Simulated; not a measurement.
# TiS2Li, a composed functional: a self-consistent calculation at fixed positions

Program: an electronic-structure code (development build), plane waves with its own PAW datasets. The cell matches entry 1529788 of the Crystallography Open Database, at 1.020 times its volume per atom.

## Input

Lengths are in Å, energies in eV and positions fractional. Keys for the starting density, mixing and convergence are left out.

```yaml
crystal:
  lattice:
    - [1.740837, 3.015217, 0.0]
    - [-1.740837, 3.015217, 0.0]
    - [0.0, 0.0, 6.228463]
  atoms:
    - { symbol: Ti, position: [0.0, 0.0, 0.0], spin: 1.0 }
    - { symbol: S, position: [0.33333, 0.33334, 0.238] }
    - { symbol: S, position: [0.66667, 0.66666, 0.762] }
    - { symbol: Li, position: [0.0, 0.0, 0.5] }
kpoints:
  mp_grid: { grid: [6, 6, 3], shift: [0, 0, 0] }
magnetization:
  spin_polarized: true
scf:
  occupations: { method: methfessel_paxton, width: 0.0545 }
hamiltonian:
  pseudopotentials: { kind: paw }
  xc:
    exchange: pbe
    correlation: pbe
    exx: { coeff: 0.199, omega: 0.231 }
basis:
  ecutwfc: 420
```

## Result

- Free energy: -4514.9001 eV per cell, -1128.7250 eV per atom (its zero depends on the PAW datasets)
- Energy extrapolated to zero smearing: -4514.9001 eV per cell
- Valence electrons: 27
- k-points at the start of the run: 17
- Spin: collinear
- Total spin moment of the cell: about 1.0 μB

Electrons near each atom are the smooth valence density's integral over a sphere (radii in Å: Ti 1.40, S 1.32, Li 1.40). The spheres may overlap, only waves up to 11 Å⁻¹ are summed, and the values aren't ionic charges. The spin moments are the program's own, from other spheres that don't overlap.

| Atom | Electrons | Spin moment, μB |
|---|---|---|
| Ti 1 | 10.89 | 0.77 |
| S 2 | 5.47 | -0.01 |
| S 3 | 5.47 | -0.01 |
| Li 4 | 2.76 | 0.00 |

Long-wave Fourier components of the smooth valence density, as its integral over the cell times exp(-iG·r), in electrons:

| h k l | d, Å | Re | Im |
|---|---|---|---|
| 0 0 1 | 6.229 | 8.58 | 0.00 |
| 0 0 2 | 3.114 | 3.58 | 0.00 |
| 0 1 0 | 3.015 | 6.44 | 0.00 |
| 1 0 0 | 3.015 | 6.44 | 0.00 |
| 1 1 0 | 3.015 | 6.44 | 0.00 |
| 0 1 1 | 2.714 | 0.95 | 0.00 |
| 0 1 -1 | 2.714 | 8.53 | 0.00 |
| 1 0 1 | 2.714 | 0.95 | 0.00 |
| 1 0 -1 | 2.714 | 8.53 | 0.00 |
| 1 1 1 | 2.714 | 8.53 | 0.00 |
| 1 1 -1 | 2.714 | 0.95 | 0.00 |
| 0 1 2 | 2.166 | 7.53 | 0.00 |
| 0 1 -2 | 2.166 | 8.24 | 0.00 |
| 1 0 2 | 2.166 | 7.53 | 0.00 |

This state isn't known to be the ground state.
